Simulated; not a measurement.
# Hg2Tl2Cl2O4, r2SCAN: a self-consistent calculation at fixed positions

Program: an electronic-structure code (development build), plane waves with its own PAW datasets. The cell is a known structure type with other elements put in, at an estimated volume. It was generated, and needn't be a real material.

## Input

Lengths are in Å, energies in eV and positions fractional. Keys for the starting density, mixing and convergence are left out.

```yaml
crystal:
  lattice:
    - [-5.428491, 0.0, 0.0]
    - [0.0, -5.378326, 0.0]
    - [2.714246, 0.0, 5.993336]
  atoms:
    - { symbol: Hg, position: [0.385, 0.75, 0.77] }
    - { symbol: Hg, position: [0.615, 0.25, 0.23] }
    - { symbol: Tl, position: [0.09, 0.75, 0.18] }
    - { symbol: Tl, position: [0.91, 0.25, 0.82] }
    - { symbol: Cl, position: [0.75, 0.75, 0.5] }
    - { symbol: Cl, position: [0.25, 0.25, 0.5] }
    - { symbol: O, position: [0.75, 0.0, 0.0] }
    - { symbol: O, position: [0.25, 0.5, 0.0] }
    - { symbol: O, position: [0.25, 0.0, 0.0] }
    - { symbol: O, position: [0.75, 0.5, 0.0] }
kpoints:
  mp_grid: { grid: [4, 4, 3], shift: [0.0, 0.0, 0.5] }
magnetization:
  spin_polarized: false
scf:
  occupations: { method: fermi_dirac }
  lower_state_search: "off"
hamiltonian:
  pseudopotentials: { kind: paw }
  xc: r2scan
basis:
  ecutwfc: 500
```

## Result

- Free energy: -55006.8210 eV per cell, -5500.6821 eV per atom (its zero depends on the PAW datasets)
- Energy extrapolated to zero smearing: -55006.7620 eV per cell
- Valence electrons: 104
- k-points at the start of the run: 21
- Spin: not polarised

Electrons near each atom are the smooth valence density's integral over a sphere (radii in Å: Hg 1.40, Tl 1.40, Cl 1.28, O 0.95). The spheres may overlap, only waves up to 11 Å⁻¹ are summed, and the values aren't ionic charges.

| Atom | Electrons |
|---|---|
| Hg 1 | 18.36 |
| Hg 2 | 18.36 |
| Tl 3 | 11.28 |
| Tl 4 | 11.28 |
| Cl 5 | 6.12 |
| Cl 6 | 6.12 |
| O 7 | 5.59 |
| O 8 | 5.59 |
| O 9 | 5.59 |
| O 10 | 5.59 |

Long-wave Fourier components of the smooth valence density, as its integral over the cell times exp(-iG·r), in electrons:

| h k l | d, Å | Re | Im |
|---|---|---|---|
| 0 0 1 | 5.993 | 24.4 | 0.00 |
| 1 0 0 | 4.945 | -8.03 | 0.00 |
| 1 0 -1 | 4.945 | -8.03 | 0.00 |
| 0 1 1 | 4.003 | -14.0 | 0.00 |
| 0 1 -1 | 4.003 | 14.0 | 0.00 |
| 1 1 0 | 3.640 | 18.8 | 0.00 |
| 1 1 -1 | 3.640 | -18.8 | 0.00 |
| 1 -1 0 | 3.640 | -18.8 | 0.00 |
| 1 -1 -1 | 3.640 | 18.8 | 0.00 |
| 1 0 1 | 3.218 | 13.0 | 0.00 |
| 1 0 -2 | 3.218 | 13.0 | 0.00 |
| 0 0 2 | 2.997 | -8.20 | 0.00 |
| 1 1 1 | 2.761 | 37.9 | 0.00 |
| 1 1 -2 | 2.761 | -37.9 | 0.00 |

This state isn't known to be the ground state.
